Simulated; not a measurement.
# V2Na2F6, PBE +U: a self-consistent calculation at fixed positions

Program: an electronic-structure code (development build), plane waves with its own PAW datasets. The cell is a known structure type with other elements put in, at an estimated volume. It was generated, and needn't be a real material.

## Input

Lengths are in Å, energies in eV and positions fractional. Keys for the starting density, mixing and convergence are left out.

```yaml
crystal:
  lattice:
    - [3.047432, 0.0, 0.0]
    - [1.523716, -5.056621, 0.0]
    - [0.0, 0.0, -7.437811]
  atoms:
    - { symbol: V, position: [0.0, 0.0, 0.0], spin: 2.0 }
    - { symbol: V, position: [0.0, 0.0, 0.5], spin: -2.0 }
    - { symbol: Na, position: [0.254, 0.492, 0.75] }
    - { symbol: Na, position: [0.746, 0.508, 0.25] }
    - { symbol: F, position: [0.9276, 0.1448, 0.75] }
    - { symbol: F, position: [0.0724, 0.8552, 0.25] }
    - { symbol: F, position: [0.6273, 0.7454, 0.9424] }
    - { symbol: F, position: [0.3727, 0.2546, 0.4424] }
    - { symbol: F, position: [0.3727, 0.2546, 0.0576] }
    - { symbol: F, position: [0.6273, 0.7454, 0.5576] }
kpoints:
  mp_grid: { grid: [6, 4, 3], shift: [0.5, 0.5, 0.0] }
magnetization:
  spin_polarized: true
scf:
  occupations: { method: cold, width: 0.0245 }
hamiltonian:
  pseudopotentials: { kind: paw }
  xc: pbe
  hubbard:
    sites: [{ species: V, l: d, u_eff: 5.97 }]
    projectors: all-electron-ortho-atomic
basis:
  ecutwfc: 420
```

## Result

- Free energy: -13653.2552 eV per cell, -1365.3255 eV per atom (its zero depends on the PAW datasets)
- Energy extrapolated to zero smearing: -13653.2552 eV per cell
- Valence electrons: 86
- k-points at the start of the run: 36
- Spin: collinear
- Total spin moment of the cell: about 0.0 μB

Electrons near each atom are the smooth valence density's integral over a sphere (radii in Å: V 1.40, Na 1.40, F 0.96). The spheres may overlap, only waves up to 11 Å⁻¹ are summed, and the values aren't ionic charges. The spin moments are the program's own, from other spheres that don't overlap.

| Atom | Electrons | Spin moment, μB |
|---|---|---|
| V 1 | 12.60 | 2.19 |
| V 2 | 12.60 | -2.19 |
| Na 3 | 8.34 | 0.00 |
| Na 4 | 8.34 | 0.00 |
| F 5 | 6.80 | 0.00 |
| F 6 | 6.80 | 0.00 |
| F 7 | 6.78 | 0.02 |
| F 8 | 6.78 | -0.02 |
| F 9 | 6.78 | 0.02 |
| F 10 | 6.78 | -0.02 |

Long-wave Fourier components of the smooth valence density, as its integral over the cell times exp(-iG·r), in electrons:

| h k l | d, Å | Re | Im |
|---|---|---|---|
| 0 1 0 | 5.057 | 13.1 | 0.00 |
| 0 1 1 | 4.182 | 1.79 | 0.00 |
| 0 1 -1 | 4.182 | -1.79 | 0.00 |
| 0 0 2 | 3.719 | 10.6 | 0.00 |
| 0 1 2 | 2.996 | 22.7 | 0.00 |
| 0 1 -2 | 2.996 | 22.7 | 0.00 |
| 1 0 0 | 2.918 | 10.7 | 0.00 |
| 1 1 0 | 2.918 | 10.7 | 0.00 |
| 1 0 1 | 2.716 | 2.88 | 0.00 |
| 1 0 -1 | 2.716 | -2.88 | 0.00 |
| 1 1 1 | 2.716 | -2.88 | 0.00 |
| 1 1 -1 | 2.716 | 2.88 | 0.00 |
| 0 2 0 | 2.528 | 4.78 | 0.00 |
| 0 2 1 | 2.394 | 8.39 | 0.00 |

This state isn't known to be the ground state.
